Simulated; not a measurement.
# Cu2O4Ag2, r2SCAN: a self-consistent calculation at fixed positions

Program: an electronic-structure code (development build), plane waves with its own PAW datasets. The cell matches entry 3000419 of the Crystallography Open Database, at 1.015 times its volume per atom.

## Input

Lengths are in Å, energies in eV and positions fractional. Keys for the starting density, mixing and convergence are left out.

```yaml
crystal:
  lattice:
    - [3.05368044, 0.0, 0.0]
    - [-1.52684022, 2.64456363, 0.0]
    - [0.0, 0.0, 12.45487631]
  atoms:
    - { symbol: Cu, position: [0.0, 0.0, 0.0] }
    - { symbol: Cu, position: [0.0, 0.0, 0.5] }
    - { symbol: O, position: [0.33333, 0.66667, 0.08333] }
    - { symbol: O, position: [0.66667, 0.33333, 0.58333] }
    - { symbol: O, position: [0.33333, 0.66667, 0.41667] }
    - { symbol: O, position: [0.66667, 0.33333, 0.91667] }
    - { symbol: Ag, position: [0.33333, 0.66667, 0.25] }
    - { symbol: Ag, position: [0.66667, 0.33333, 0.75] }
kpoints:
  mp_grid: { grid: [7, 7, 2], shift: [0.0, 0.0, 0.0] }
magnetization:
  spin_polarized: false
scf:
  occupations: { method: fermi_dirac }
  lower_state_search: "off"
hamiltonian:
  pseudopotentials: { kind: paw }
  xc: r2scan
basis:
  ecutwfc: 500
```

## Result

- Free energy: -30737.4894 eV per cell, -3842.1862 eV per atom (its zero depends on the PAW datasets)
- Energy extrapolated to zero smearing: -30737.3622 eV per cell
- Valence electrons: 100
- k-points at the start of the run: 16
- Spin: not polarised

Electrons near each atom are the smooth valence density's integral over a sphere (radii in Å: Cu 1.40, O 0.95, Ag 1.40). The spheres may overlap, only waves up to 11 Å⁻¹ are summed, and the values aren't ionic charges.

| Atom | Electrons |
|---|---|
| Cu 1 | 18.85 |
| Cu 2 | 18.85 |
| O 3 | 5.61 |
| O 4 | 5.61 |
| O 5 | 5.61 |
| O 6 | 5.61 |
| Ag 7 | 18.08 |
| Ag 8 | 18.08 |

Long-wave Fourier components of the smooth valence density, as the integral over the cell of the density times exp(-iG·r), in electrons:

| h k l | d, Å | Re | Im |
|---|---|---|---|
| 0 0 2 | 6.227 | 12.4 | 0.00 |
| 0 0 4 | 3.114 | 46.1 | 0.00 |
| 1 0 0 | 2.645 | 7.68 | 0.00 |
| 0 1 0 | 2.645 | 7.68 | 0.00 |
| 1 -1 0 | 2.645 | 7.68 | 0.00 |
| 1 0 1 | 2.587 | -26.2 | 0.00 |
| 1 0 -1 | 2.587 | 26.2 | 0.00 |
| 0 1 1 | 2.587 | 26.2 | 0.00 |
| 0 1 -1 | 2.587 | -26.2 | 0.00 |
| 1 -1 1 | 2.587 | 26.2 | 0.00 |
| 1 -1 -1 | 2.587 | -26.2 | 0.00 |
| 0 1 2 | 2.434 | 32.7 | 0.00 |
| 0 1 -2 | 2.434 | 32.7 | 0.00 |
| 1 0 2 | 2.434 | 32.7 | 0.00 |

This state isn't known to be the ground state.
